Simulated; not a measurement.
# Ba2InNaF6, a composed functional: a self-consistent calculation at fixed positions

Program: an electronic-structure code (development build), plane waves with its own PAW datasets. The cell is a known structure type with other elements put in, then strained and with its atoms displaced. It was generated, and needn't be a real material.

## Input

Lengths are in Å, energies in eV and positions fractional. Keys for the starting density, mixing and convergence are left out.

```yaml
crystal:
  lattice:
    - [0.046768, 4.473416, 4.497885]
    - [4.381103, -0.008573, 4.553226]
    - [4.333931, 4.481586, 0.038599]
  atoms:
    - { symbol: Ba, position: [0.234775, 0.236053, 0.281019] }
    - { symbol: Ba, position: [0.742879, 0.731442, 0.750674] }
    - { symbol: In, position: [0.018112, 0.988712, 0.992971] }
    - { symbol: Na, position: [0.488842, 0.497085, 0.501666] }
    - { symbol: F, position: [0.777614, 0.235275, 0.216569] }
    - { symbol: F, position: [0.241722, 0.768715, 0.23189] }
    - { symbol: F, position: [0.221309, 0.754537, 0.788157] }
    - { symbol: F, position: [0.739303, 0.225528, 0.785775] }
    - { symbol: F, position: [0.247494, 0.219472, 0.766671] }
    - { symbol: F, position: [0.750866, 0.777895, 0.247947] }
kpoints:
  mp_grid: { grid: [2, 2, 2], shift: [0, 0, 0] }
magnetization:
  spin_polarized: false
scf:
  occupations: { method: fermi_dirac }
hamiltonian:
  pseudopotentials: { kind: paw }
  xc:
    exchange: pbe
    correlation: pbe
    exx: { coeff: 0.279, omega: 0.18 }
basis:
  ecutwfc: 420
```

## Result

The hybrid ran on the mesh above. Its free energy and density were then corrected to a 4×4×4 mesh, by adding the change that a PBE run showed between the two meshes.

- Free energy: -23856.0823 eV per cell, -2385.6082 eV per atom (its zero depends on the PAW datasets)
- Valence electrons: 84
- k-points at the start of the run: 8
- Spin: not polarised

Electrons near each atom are the smooth valence density's integral over a sphere (radii in Å: Ba 1.40, In 1.40, Na 1.40, F 0.96). The spheres may overlap, only waves up to 11 Å⁻¹ are summed, and the values aren't ionic charges.

| Atom | Electrons |
|---|---|
| Ba 1 | 7.30 |
| Ba 2 | 7.30 |
| In 3 | 12.01 |
| Na 4 | 8.36 |
| F 5 | 6.76 |
| F 6 | 6.76 |
| F 7 | 6.80 |
| F 8 | 6.73 |
| F 9 | 6.76 |
| F 10 | 6.74 |

Long-wave Fourier components of the smooth valence density, as its integral over the cell times exp(-iG·r), in electrons:

| h k l | d, Å | Re | Im |
|---|---|---|---|
| 0 1 0 | 5.168 | 7.29 | 0.62 |
| 1 1 1 | 5.155 | 7.18 | -0.51 |
| 0 0 1 | 5.095 | 7.17 | 0.51 |
| 1 0 0 | 5.083 | 5.11 | -1.69 |
| 1 1 0 | 4.505 | 18.7 | -0.48 |
| 1 0 1 | 4.482 | 18.7 | -0.59 |
| 0 1 1 | 4.333 | 19.1 | -0.03 |
| 0 1 -1 | 3.183 | 11.4 | 1.03 |
| 2 1 1 | 3.171 | 10.8 | 0.84 |
| 1 2 1 | 3.157 | 11.2 | 2.65 |
| 1 -1 0 | 3.115 | 10.6 | -1.49 |
| 1 1 2 | 3.115 | 11.1 | 0.06 |
| 1 0 -1 | 3.091 | 10.8 | 1.04 |
| 1 2 0 | 2.725 | -1.00 | -0.40 |

This state isn't known to be the ground state.
